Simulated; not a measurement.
# SrVO3, r2SCAN: a self-consistent calculation at fixed positions

Program: an electronic-structure code (development build), plane waves with its own PAW datasets. The cell is strained, with displaced atoms. It was generated, and needn't be a real material.

## Input

Lengths are in Å, energies in eV and positions fractional. Keys for the starting density, mixing and convergence are left out.

```yaml
crystal:
  lattice:
    - [3.848368, -0.060309, -0.000522]
    - [-0.060309, 3.802051, -0.145467]
    - [-0.000522, -0.145467, 3.844542]
  atoms:
    - { symbol: Sr, position: [0.502588, 0.496976, 0.491081] }
    - { symbol: V, position: [0.986378, 0.999899, 0.003215] }
    - { symbol: O, position: [0.501572, 0.010826, 0.00695] }
    - { symbol: O, position: [0.994228, 0.496238, 0.997711] }
    - { symbol: O, position: [0.996529, 0.993768, 0.50312] }
kpoints:
  mp_grid: { grid: [5, 5, 5], shift: [0.5, 0.5, 0.0] }
magnetization:
  spin_polarized: false
scf:
  occupations: { method: fermi_dirac }
  lower_state_search: "off"
hamiltonian:
  pseudopotentials: { kind: paw }
  xc: r2scan
basis:
  ecutwfc: 500
```

## Result

- Free energy: -8185.1142 eV per cell, -1637.0228 eV per atom (its zero depends on the PAW datasets)
- Energy extrapolated to zero smearing: -8185.0881 eV per cell
- Valence electrons: 41
- k-points at the start of the run: 63
- Spin: not polarised

Electrons near each atom are the smooth valence density's integral over a sphere (radii in Å: Sr 1.40, V 1.40, O 0.95). The spheres may overlap, only waves up to 11 Å⁻¹ are summed, and the values aren't ionic charges.

| Atom | Electrons |
|---|---|
| Sr 1 | 8.09 |
| V 2 | 13.55 |
| O 3 | 5.78 |
| O 4 | 5.78 |
| O 5 | 5.78 |

Long-wave Fourier components of the smooth valence density, as its integral over the cell times exp(-iG·r), in electrons:

| h k l | d, Å | Re | Im |
|---|---|---|---|
| 1 0 0 | 3.847 | 8.59 | 1.27 |
| 0 0 1 | 3.836 | 8.62 | -0.58 |
| 0 1 0 | 3.792 | 8.60 | -0.37 |
| 0 1 -1 | 2.806 | 7.72 | -0.40 |
| 1 -1 0 | 2.744 | 7.51 | 0.14 |
| 1 0 -1 | 2.719 | 7.39 | 0.29 |
| 1 0 1 | 2.714 | 7.40 | 1.10 |
| 1 1 0 | 2.659 | 7.24 | 0.99 |
| 0 1 1 | 2.600 | 7.02 | -0.55 |
| 1 -1 1 | 2.291 | -7.45 | 0.35 |
| 1 1 -1 | 2.244 | -7.20 | 0.52 |
| 1 -1 -1 | 2.178 | -6.84 | 0.57 |
| 1 1 1 | 2.131 | -6.54 | 0.27 |
| 2 0 0 | 1.923 | 16.0 | 1.12 |

This state isn't known to be the ground state.
